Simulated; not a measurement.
# Ta2O9SrBa3, r2SCAN: a self-consistent calculation at fixed positions

Program: an electronic-structure code (development build), plane waves with its own PAW datasets. The cell is disordered. It was generated, and needn't be a real material.

## Input

Lengths are in Å, energies in eV and positions fractional. Keys for the starting density, mixing and convergence are left out.

```yaml
crystal:
  lattice:
    - [5.823541, 0.370055, 0.830551]
    - [0.219862, 6.373195, 1.135861]
    - [0.884483, -0.000705, 7.080096]
  atoms:
    - { symbol: Ta, position: [0.108163, 0.652946, 0.342354] }
    - { symbol: Ta, position: [0.819141, 0.416893, 0.167254] }
    - { symbol: O, position: [0.61423, 0.451421, 0.918883] }
    - { symbol: O, position: [0.88894, 0.573267, 0.669825] }
    - { symbol: O, position: [0.206465, 0.452508, 0.852609] }
    - { symbol: O, position: [0.118914, 0.945197, 0.079775] }
    - { symbol: O, position: [0.62564, 0.085019, 0.618143] }
    - { symbol: O, position: [0.873882, 0.905765, 0.579408] }
    - { symbol: Sr, position: [0.544703, 0.815052, 0.010085] }
    - { symbol: Ba, position: [0.490638, 0.725176, 0.579695] }
    - { symbol: O, position: [0.46482, 0.424882, 0.402734] }
    - { symbol: O, position: [0.731192, 0.326213, 0.51243] }
    - { symbol: O, position: [0.947712, 0.75799, 0.067879] }
    - { symbol: Ba, position: [0.255892, 0.157184, 0.302743] }
    - { symbol: Ba, position: [0.954503, 0.168433, 0.793263] }
kpoints:
  mp_grid: { grid: [3, 3, 3], shift: [0.0, 0.0, 0.5] }
magnetization:
  spin_polarized: false
scf:
  occupations: { method: fermi_dirac }
  lower_state_search: "off"
hamiltonian:
  pseudopotentials: { kind: paw }
  xc: r2scan
basis:
  ecutwfc: 500
```

## Result

- Free energy: -46440.9986 eV per cell, -3096.0666 eV per atom (its zero depends on the PAW datasets)
- Energy extrapolated to zero smearing: -46440.8859 eV per cell
- Valence electrons: 120
- k-points at the start of the run: 14
- Spin: not polarised

Electrons near each atom are the smooth valence density's integral over a sphere (radii in Å: Ta 1.40, O 0.95, Sr 1.40, Ba 1.40). The spheres may overlap, only waves up to 11 Å⁻¹ are summed, and the values aren't ionic charges.

| Atom | Electrons |
|---|---|
| Ta 1 | 10.85 |
| Ta 2 | 10.82 |
| O 3 | 5.50 |
| O 4 | 5.45 |
| O 5 | 5.42 |
| O 6 | 5.60 |
| O 7 | 5.45 |
| O 8 | 5.47 |
| Sr 9 | 8.15 |
| Ba 10 | 7.45 |
| O 11 | 5.58 |
| O 12 | 5.47 |
| O 13 | 5.54 |
| Ba 14 | 7.49 |
| Ba 15 | 7.46 |

Long-wave Fourier components of the smooth valence density, as its integral over the cell times exp(-iG·r), in electrons:

| h k l | d, Å | Re | Im |
|---|---|---|---|
| 0 0 1 | 6.804 | -3.23 | -4.27 |
| 0 1 0 | 6.355 | -14.6 | 4.72 |
| 1 0 0 | 5.671 | 9.54 | 11.5 |
| 0 1 1 | 5.045 | 3.36 | 8.67 |
| 1 0 1 | 5.005 | -5.93 | -6.79 |
| 1 1 0 | 4.403 | 6.57 | -1.89 |
| 1 1 1 | 4.331 | -3.97 | -14.8 |
| 0 1 -1 | 4.326 | -2.22 | -0.78 |
| 1 -1 0 | 4.078 | -3.85 | -8.87 |
| 1 0 -1 | 3.908 | 16.2 | 2.11 |
| 1 -1 1 | 3.626 | -12.7 | 1.43 |
| 0 0 2 | 3.402 | 7.28 | -6.53 |
| 1 -1 -1 | 3.382 | 22.1 | -5.13 |
| 1 0 2 | 3.298 | 8.12 | 2.53 |

This state isn't known to be the ground state.
